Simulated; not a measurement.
# B2DyGe3, PBE: a self-consistent calculation at fixed positions

Program: an electronic-structure code (development build), plane waves with its own PAW datasets. The cell is a known structure type with other elements put in, at an estimated volume. It was generated, and needn't be a real material.

## Input

Lengths are in Å, energies in eV and positions fractional. Keys for the starting density, mixing and convergence are left out.

```yaml
crystal:
  lattice:
    - [5.371794, 0.0, 0.0]
    - [-2.685897, 4.652115, 0.0]
    - [0.0, 0.0, 3.467285]
  atoms:
    - { symbol: B, position: [0.3333, 0.6667, 0.0] }
    - { symbol: B, position: [0.6666, 0.3333, 0.0] }
    - { symbol: Dy, position: [0.0, 0.0, 0.0] }
    - { symbol: Ge, position: [0.5, 0.0, 0.5] }
    - { symbol: Ge, position: [0.5, 0.5, 0.5] }
    - { symbol: Ge, position: [0.0, 0.5, 0.5] }
kpoints:
  mp_grid: { grid: [4, 4, 5], shift: [0.0, 0.0, 0.5] }
magnetization:
  spin_polarized: false
scf:
  occupations: { method: cold, width: 0.02 }
  lower_state_search: "off"
hamiltonian:
  pseudopotentials: { kind: paw }
  xc: pbe
basis:
  ecutwfc: 420
```

## Result

- Free energy: -23795.4427 eV per cell, -3965.9071 eV per atom (its zero depends on the PAW datasets)
- Energy extrapolated to zero smearing: -23795.4412 eV per cell
- Valence electrons: 68
- k-points at the start of the run: 21
- Spin: not polarised

Electrons near each atom are the smooth valence density's integral over a sphere (radii in Å: B 1.15, Dy 1.40, Ge 1.40). The spheres may overlap, only waves up to 11 Å⁻¹ are summed, and the values aren't ionic charges.

| Atom | Electrons |
|---|---|
| B 1 | 2.73 |
| B 2 | 2.73 |
| Dy 3 | 18.07 |
| Ge 4 | 13.26 |
| Ge 5 | 13.26 |
| Ge 6 | 13.26 |

Long-wave Fourier components of the smooth valence density, as its integral over the cell times exp(-iG·r), in electrons:

| h k l | d, Å | Re | Im |
|---|---|---|---|
| 0 1 0 | 4.652 | 2.20 | 0.00 |
| 1 0 0 | 4.652 | 2.20 | 0.00 |
| 1 -1 0 | 4.652 | 2.20 | 0.00 |
| 0 0 1 | 3.467 | -13.9 | 0.00 |
| 0 1 1 | 2.780 | 20.0 | 0.00 |
| 0 1 -1 | 2.780 | 20.0 | 0.00 |
| 1 0 1 | 2.780 | 20.0 | 0.00 |
| 1 0 -1 | 2.780 | 20.0 | 0.00 |
| 1 -1 1 | 2.780 | 20.0 | 0.00 |
| 1 -1 -1 | 2.780 | 20.0 | 0.00 |
| 1 1 0 | 2.686 | 4.84 | 0.00 |
| 1 -2 0 | 2.686 | 4.84 | 0.00 |
| 2 -1 0 | 2.686 | 4.84 | 0.00 |
| 0 2 0 | 2.326 | 34.0 | 0.00 |

This state isn't known to be the ground state.
